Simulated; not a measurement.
# Nb2HgS4, a composed functional: a self-consistent calculation at fixed positions

Program: an electronic-structure code (development build), plane waves with its own PAW datasets. The cell is a known structure type with other elements put in, then strained and with its atoms displaced. It was generated, and needn't be a real material.

## Input

Lengths are in Å, energies in eV and positions fractional. Keys for the starting density, mixing and convergence are left out.

```yaml
crystal:
  lattice:
    - [0.004859, 5.477588, -0.013545]
    - [5.49136, 0.004859, 0.017683]
    - [2.73158, 2.753885, -5.165253]
  atoms:
    - { symbol: Nb, position: [0.496295, 0.487105, 0.000647] }
    - { symbol: Hg, position: [0.990951, 0.992934, 0.00467] }
    - { symbol: Nb, position: [0.752467, 0.247511, 0.49722] }
    - { symbol: S, position: [0.400875, 0.421658, 0.72568] }
    - { symbol: S, position: [0.584634, 0.115073, 0.279682] }
    - { symbol: S, position: [0.880355, 0.865713, 0.72569] }
    - { symbol: S, position: [0.14279, 0.602403, 0.275993] }
kpoints:
  mp_grid: { grid: [4, 4, 4], shift: [0.5, 0.5, 0.5] }
magnetization:
  spin_polarized: false
scf:
  occupations: { method: fermi_dirac, width: 0.0495 }
  lower_state_search: "off"
hamiltonian:
  pseudopotentials: { kind: paw }
  xc: { exchange: { pbe: 0.79, b88: 0.21 }, correlation: lda }
basis:
  ecutwfc: 420
```

## Result

- Free energy: -26799.1718 eV per cell, -3828.4531 eV per atom (its zero depends on the PAW datasets)
- Energy extrapolated to zero smearing: -26799.1461 eV per cell
- Valence electrons: 70
- k-points at the start of the run: 32
- Spin: not polarised

Electrons near each atom are the smooth valence density's integral over a sphere (radii in Å: Nb 1.40, Hg 1.40, S 1.32). The spheres may overlap, only waves up to 11 Å⁻¹ are summed, and the values aren't ionic charges.

| Atom | Electrons |
|---|---|
| Nb 1 | 11.74 |
| Hg 2 | 18.71 |
| Nb 3 | 11.64 |
| S 4 | 5.65 |
| S 5 | 5.64 |
| S 6 | 5.60 |
| S 7 | 5.60 |

Long-wave Fourier components of the smooth valence density, as its integral over the cell times exp(-iG·r), in electrons:

| h k l | d, Å | Re | Im |
|---|---|---|---|
| 0 0 1 | 5.167 | 13.7 | -0.68 |
| 0 1 0 | 4.862 | 5.55 | -8.93 |
| 1 0 1 | 4.850 | 5.24 | -8.80 |
| 0 1 1 | 4.836 | 4.91 | 8.48 |
| 1 0 0 | 4.830 | 5.28 | 9.69 |
| 1 1 1 | 3.881 | 14.9 | 2.22 |
| 1 -1 0 | 3.875 | 15.0 | 0.34 |
| 1 -1 1 | 3.112 | 27.2 | 10.3 |
| 1 1 0 | 3.105 | 27.1 | 13.0 |
| 1 1 2 | 3.102 | 26.4 | -9.60 |
| 1 -1 -1 | 3.088 | 26.9 | -11.2 |
| 0 1 -1 | 2.927 | 6.56 | 7.35 |
| 1 0 2 | 2.923 | 6.53 | 6.70 |
| 0 1 2 | 2.910 | 7.01 | -7.56 |

This state isn't known to be the ground state.
